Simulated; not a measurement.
# Gd4Hg8, PBE: a self-consistent calculation at fixed positions

Program: an electronic-structure code (development build), plane waves with its own PAW datasets. The cell is a known structure type with other elements put in, at an estimated volume. It was generated, and needn't be a real material.

## Input

Lengths are in Å, energies in eV and positions fractional. Keys for the starting density, mixing and convergence are left out.

```yaml
crystal:
  lattice:
    - [7.547654, 0.0, 0.0]
    - [0.0, 4.592226, 0.0]
    - [0.0, 0.0, 8.705389]
  atoms:
    - { symbol: Gd, position: [0.26, 0.25, 0.3873] }
    - { symbol: Gd, position: [0.24, 0.75, 0.8873] }
    - { symbol: Gd, position: [0.76, 0.25, 0.1127] }
    - { symbol: Gd, position: [0.74, 0.75, 0.6127] }
    - { symbol: Hg, position: [0.0284, 0.25, 0.6785] }
    - { symbol: Hg, position: [0.4716, 0.75, 0.1785] }
    - { symbol: Hg, position: [0.5284, 0.25, 0.8215] }
    - { symbol: Hg, position: [0.9716, 0.75, 0.3215] }
    - { symbol: Hg, position: [0.1444, 0.25, 0.0721] }
    - { symbol: Hg, position: [0.3556, 0.75, 0.5721] }
    - { symbol: Hg, position: [0.6444, 0.25, 0.4279] }
    - { symbol: Hg, position: [0.8556, 0.75, 0.9279] }
kpoints:
  mp_grid: { grid: [3, 4, 2], shift: [0.0, 0.0, 0.0] }
magnetization:
  spin_polarized: false
scf:
  occupations: { method: methfessel_paxton, width: 0.0636 }
  lower_state_search: "off"
hamiltonian:
  pseudopotentials: { kind: paw }
  xc: pbe
basis:
  ecutwfc: 420
```

## Result

- Free energy: -147810.0667 eV per cell, -12317.5056 eV per atom (its zero depends on the PAW datasets)
- Energy extrapolated to zero smearing: -147810.0778 eV per cell
- Valence electrons: 232
- k-points at the start of the run: 12
- Spin: not polarised

Electrons near each atom are the smooth valence density's integral over a sphere (radii in Å: Gd 1.40, Hg 1.40). The spheres may overlap, only waves up to 11 Å⁻¹ are summed, and the values aren't ionic charges.

| Atom | Electrons |
|---|---|
| Gd 1 | 15.94 |
| Gd 2 | 15.94 |
| Gd 3 | 15.94 |
| Gd 4 | 15.94 |
| Hg 5 | 18.59 |
| Hg 6 | 18.59 |
| Hg 7 | 18.59 |
| Hg 8 | 18.59 |
| Hg 9 | 18.73 |
| Hg 10 | 18.73 |
| Hg 11 | 18.73 |
| Hg 12 | 18.73 |

Long-wave Fourier components of the smooth valence density, as the integral over the cell of the density times exp(-iG·r), in electrons:

| h k l | d, Å | Re | Im |
|---|---|---|---|
| 1 0 1 | 5.703 | 11.6 | 0.00 |
| 1 0 -1 | 5.703 | 11.6 | 0.00 |
| 0 0 2 | 4.353 | 7.96 | 0.00 |
| 0 1 1 | 4.062 | -5.44 | 0.00 |
| 0 1 -1 | 4.062 | 5.44 | 0.00 |
| 2 0 0 | 3.774 | -8.43 | 0.00 |
| 1 0 2 | 3.771 | 4.47 | 0.00 |
| 1 0 -2 | 3.771 | -4.47 | 0.00 |
| 1 1 1 | 3.577 | 0.54 | 0.00 |
| 1 1 -1 | 3.577 | 0.54 | 0.00 |
| 1 -1 1 | 3.577 | -0.54 | 0.00 |
| 1 -1 -1 | 3.577 | -0.54 | 0.00 |
| 2 0 1 | 3.462 | -2.24 | 0.00 |
| 2 0 -1 | 3.462 | 2.24 | 0.00 |

This state isn't known to be the ground state. Spin polarisation was switched off, and a magnetic state may lie much lower.
